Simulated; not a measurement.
# VAs, PBE +U: a self-consistent calculation at fixed positions

Program: an electronic-structure code (development build), plane waves with its own PAW datasets. The cell is a known structure type with other elements put in, at an estimated volume. It was generated, and needn't be a real material.

## Input

Lengths are in Å, energies in eV and positions fractional. Keys for the starting density, mixing and convergence are left out.

```yaml
crystal:
  lattice:
    - [0.0, 2.55796313, 2.55796313]
    - [2.55796313, 0.0, 2.55796313]
    - [2.55796313, 2.55796313, 0.0]
  symmetry: { detect: false, time_reversal: true }
  atoms:
    - { symbol: V, position: [0.0, 0.0, 0.0], spin: 2.0 }
    - { symbol: As, position: [0.5, 0.5, 0.5] }
kpoints:
  mp_grid: { grid: [6, 6, 6], shift: [0.0, 0.0, 0.0] }
magnetization:
  spin_polarized: true
scf:
  occupations: { method: fermi_dirac, width: 0.0513 }
hamiltonian:
  pseudopotentials: { kind: paw }
  xc: pbe
  hubbard:
    projectors: all-electron-ortho-atomic
    sites: [{ species: V, l: d, u_eff: 5.07 }]
basis:
  ecutwfc: 420
```

## Result

- Free energy: -7765.2084 eV per cell, -3882.6042 eV per atom (its zero depends on the PAW datasets)
- Energy extrapolated to zero smearing: -7765.2075 eV per cell
- Valence electrons: 28
- k-points at the start of the run: 112
- Spin: collinear
- Total spin moment of the cell: about 2.0 μB

Electrons near each atom are the smooth valence density's integral over a sphere (radii in Å: V 1.40, As 1.40). The spheres may overlap, only waves up to 11 Å⁻¹ are summed, and the values aren't ionic charges. The spin moments are the program's own, from other spheres that don't overlap.

| Atom | Electrons | Spin moment, μB |
|---|---|---|
| V 1 | 12.14 | 2.07 |
| As 2 | 14.46 | -0.21 |

Eigenvalues of the Hubbard occupation matrices (spin up; spin down):

- V 1 3d: 0.10 0.49 0.50 0.98 0.98; 0.05 0.05 0.07 0.23 0.23

Long-wave Fourier components of the smooth valence density, as the integral over the cell of the density times exp(-iG·r), in electrons:

| h k l | d, Å | Re | Im |
|---|---|---|---|
| 0 0 1 | 2.954 | -1.82 | 0.00 |
| 0 1 0 | 2.954 | -1.74 | 0.00 |
| 1 0 0 | 2.954 | -1.82 | 0.00 |
| 1 1 1 | 2.954 | -1.82 | 0.00 |
| 0 1 1 | 2.558 | 16.3 | 0.00 |
| 1 0 1 | 2.558 | 16.3 | 0.00 |
| 1 1 0 | 2.558 | 16.3 | 0.00 |
| 0 1 -1 | 1.809 | 11.6 | 0.00 |
| 1 0 -1 | 1.809 | 11.4 | 0.00 |
| 1 1 2 | 1.809 | 11.4 | 0.00 |
| 1 2 1 | 1.809 | 11.6 | 0.00 |
| 1 -1 0 | 1.809 | 11.6 | 0.00 |
| 2 1 1 | 1.809 | 11.4 | 0.00 |
| 0 1 2 | 1.542 | -1.36 | 0.00 |

This state isn't known to be the ground state.
